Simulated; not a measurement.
# Si2Pt2Sc, a composed functional: a self-consistent calculation at fixed positions

Program: an electronic-structure code (development build), plane waves with its own PAW datasets. The cell is a known structure type with other elements put in, then strained and with its atoms displaced. It was generated, and needn't be a real material.

## Input

Lengths are in Å, energies in eV and positions fractional. Keys for the starting density, mixing and convergence are left out.

```yaml
crystal:
  lattice:
    - [0.002182, 4.004673, -0.000114]
    - [4.003834, 0.002182, -0.005856]
    - [2.009721, 2.003558, -4.586574]
  atoms:
    - { symbol: Si, position: [0.411593, 0.368778, 0.281358] }
    - { symbol: Si, position: [0.599872, 0.620196, 0.761546] }
    - { symbol: Pt, position: [0.789648, 0.197096, 0.494463] }
    - { symbol: Pt, position: [0.253076, 0.759822, 0.518337] }
    - { symbol: Sc, position: [0.99456, 0.025419, 0.976449] }
kpoints:
  mp_grid: { grid: [5, 5, 4], shift: [0.5, 0.5, 0.0] }
magnetization:
  spin_polarized: false
scf:
  occupations: { method: fermi_dirac }
  lower_state_search: "off"
hamiltonian:
  pseudopotentials: { kind: paw }
  xc: { exchange: { b88: 0.1, rpw86: 0.9 }, correlation: lda }
basis:
  ecutwfc: 420
```

## Result

- Free energy: -28875.8568 eV per cell, -5775.1714 eV per atom (its zero depends on the PAW datasets)
- Energy extrapolated to zero smearing: -28875.8209 eV per cell
- Valence electrons: 55
- k-points at the start of the run: 51
- Spin: not polarised

Electrons near each atom are the smooth valence density's integral over a sphere (radii in Å: Si 1.40, Pt 1.40, Sc 1.40). The spheres may overlap, only waves up to 11 Å⁻¹ are summed, and the values aren't ionic charges.

| Atom | Electrons |
|---|---|
| Si 1 | 4.68 |
| Si 2 | 4.59 |
| Pt 3 | 17.79 |
| Pt 4 | 17.78 |
| Sc 5 | 9.63 |

Long-wave Fourier components of the smooth valence density, as its integral over the cell times exp(-iG·r), in electrons:

| h k l | d, Å | Re | Im |
|---|---|---|---|
| 0 0 1 | 4.584 | -20.5 | 2.43 |
| 0 1 1 | 3.673 | -1.83 | -0.52 |
| 1 0 1 | 3.670 | 4.50 | 1.86 |
| 1 0 0 | 3.670 | 7.31 | -0.01 |
| 0 1 0 | 3.665 | 9.74 | -0.61 |
| 1 1 1 | 2.833 | -12.5 | 0.66 |
| 1 -1 0 | 2.830 | -11.1 | 6.33 |
| 0 1 2 | 2.433 | 11.8 | 0.84 |
| 1 0 2 | 2.429 | 5.17 | 1.57 |
| 1 0 -1 | 2.429 | 2.54 | -0.24 |
| 0 1 -1 | 2.426 | 3.65 | -1.83 |
| 1 1 2 | 2.412 | 21.3 | -0.35 |
| 1 -1 -1 | 2.410 | 20.7 | -3.37 |
| 1 1 0 | 2.408 | 22.3 | -0.61 |

This state isn't known to be the ground state.
